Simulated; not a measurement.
# Co2Ca2Sb2, PBE: a self-consistent calculation at fixed positions

Program: an electronic-structure code (development build), plane waves with its own PAW datasets. The cell is a known structure type with other elements put in, then strained and with its atoms displaced. It was generated, and needn't be a real material.

## Input

Lengths are in Å, energies in eV and positions fractional. Keys for the starting density, mixing and convergence are left out.

```yaml
crystal:
  lattice:
    - [2.262236, 3.903098, -0.026271]
    - [-2.242407, 3.89165, -0.062553]
    - [0.061355, -0.086722, 7.274084]
  atoms:
    - { symbol: Co, position: [0.342607, 0.339766, 0.245272] }
    - { symbol: Co, position: [0.666931, 0.659884, 0.759867] }
    - { symbol: Ca, position: [0.99231, 0.002922, 0.994673] }
    - { symbol: Ca, position: [0.988305, 0.00721, 0.501453] }
    - { symbol: Sb, position: [0.304527, 0.331143, 0.748839] }
    - { symbol: Sb, position: [0.670657, 0.665225, 0.244997] }
kpoints:
  mp_grid: { grid: [5, 5, 3], shift: [0.0, 0.0, 0.5] }
magnetization:
  spin_polarized: false
scf:
  occupations: { method: fermi_dirac }
  lower_state_search: "off"
hamiltonian:
  pseudopotentials: { kind: paw }
  xc: pbe
basis:
  ecutwfc: 420
```

## Result

- Free energy: -26856.9925 eV per cell, -4476.1654 eV per atom (its zero depends on the PAW datasets)
- Energy extrapolated to zero smearing: -26856.8974 eV per cell
- Valence electrons: 84
- k-points at the start of the run: 38
- Spin: not polarised

Electrons near each atom are the smooth valence density's integral over a sphere (radii in Å: Co 1.39, Ca 1.40, Sb 1.40). The spheres may overlap, only waves up to 11 Å⁻¹ are summed, and the values aren't ionic charges.

| Atom | Electrons |
|---|---|
| Co 1 | 16.53 |
| Co 2 | 16.55 |
| Ca 3 | 8.60 |
| Ca 4 | 8.56 |
| Sb 5 | 13.29 |
| Sb 6 | 13.26 |

Long-wave Fourier components of the smooth valence density, as its integral over the cell times exp(-iG·r), in electrons:

| h k l | d, Å | Re | Im |
|---|---|---|---|
| 0 0 1 | 7.272 | 1.80 | 0.36 |
| 1 0 0 | 3.909 | -9.95 | 0.61 |
| 1 1 0 | 3.897 | -11.3 | -0.36 |
| 0 1 0 | 3.891 | -12.2 | -0.58 |
| 0 0 2 | 3.636 | -35.0 | 0.41 |
| 1 1 -1 | 3.469 | -8.95 | 1.19 |
| 0 1 -1 | 3.468 | 4.82 | 0.43 |
| 1 0 1 | 3.447 | -5.71 | 2.96 |
| 1 0 -1 | 3.439 | 4.23 | -1.81 |
| 1 1 1 | 3.402 | 7.66 | -2.54 |
| 0 1 1 | 3.394 | -6.41 | 1.30 |
| 0 1 -2 | 2.692 | 32.4 | -0.29 |
| 1 1 -2 | 2.690 | 28.4 | 0.57 |
| 1 0 2 | 2.666 | 27.3 | 1.00 |

This state isn't known to be the ground state.
